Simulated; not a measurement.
# NaVSe3, r2SCAN: a self-consistent calculation at fixed positions

Program: an electronic-structure code (development build), plane waves with its own PAW datasets. The cell is a known structure type with other elements put in, then strained and with its atoms displaced. It was generated, and needn't be a real material.

## Input

Lengths are in Å, energies in eV and positions fractional. Keys for the starting density, mixing and convergence are left out.

```yaml
crystal:
  lattice:
    - [4.755134, -0.023574, -0.018547]
    - [-0.023574, 4.688104, 0.014156]
    - [-0.018547, 0.014156, 4.660047]
  atoms:
    - { symbol: Na, position: [0.043857, 0.014578, 0.995418] }
    - { symbol: V, position: [0.481954, 0.512256, 0.490722] }
    - { symbol: Se, position: [0.515215, 0.489715, 0.99935] }
    - { symbol: Se, position: [0.009337, 0.496778, 0.453958] }
    - { symbol: Se, position: [0.554666, 0.001441, 0.504629] }
kpoints:
  mp_grid: { grid: [4, 4, 4], shift: [0.0, 0.5, 0.0] }
magnetization:
  spin_polarized: false
scf:
  occupations: { method: fermi_dirac }
  lower_state_search: "off"
hamiltonian:
  pseudopotentials: { kind: paw }
  xc: r2scan
basis:
  ecutwfc: 500
```

## Result

- Free energy: -20842.7024 eV per cell, -4168.5405 eV per atom (its zero depends on the PAW datasets)
- Energy extrapolated to zero smearing: -20842.6592 eV per cell
- Valence electrons: 70
- k-points at the start of the run: 32
- Spin: not polarised

Electrons near each atom are the smooth valence density's integral over a sphere (radii in Å: Na 1.40, V 1.40, Se 1.40). The spheres may overlap, only waves up to 11 Å⁻¹ are summed, and the values aren't ionic charges.

| Atom | Electrons |
|---|---|
| Na 1 | 8.14 |
| V 2 | 12.69 |
| Se 3 | 15.21 |
| Se 4 | 15.19 |
| Se 5 | 15.18 |

Long-wave Fourier components of the smooth valence density, as its integral over the cell times exp(-iG·r), in electrons:

| h k l | d, Å | Re | Im |
|---|---|---|---|
| 1 0 0 | 4.755 | -15.8 | 1.72 |
| 0 1 0 | 4.688 | -16.3 | -1.14 |
| 0 0 1 | 4.660 | -15.7 | -3.77 |
| 1 -1 0 | 3.355 | 4.38 | 3.39 |
| 1 0 -1 | 3.341 | 3.99 | 0.01 |
| 1 1 0 | 3.322 | 4.35 | 1.96 |
| 1 0 1 | 3.315 | 3.31 | -5.91 |
| 0 1 1 | 3.315 | 3.56 | 2.54 |
| 0 1 -1 | 3.295 | 3.56 | -6.03 |
| 1 -1 -1 | 2.736 | 28.0 | -10.8 |
| 1 -1 1 | 2.710 | 28.3 | -6.01 |
| 1 1 -1 | 2.706 | 27.6 | -9.15 |
| 1 1 1 | 2.703 | 27.7 | -4.40 |
| 2 0 0 | 2.377 | 36.8 | -10.2 |

This state isn't known to be the ground state.
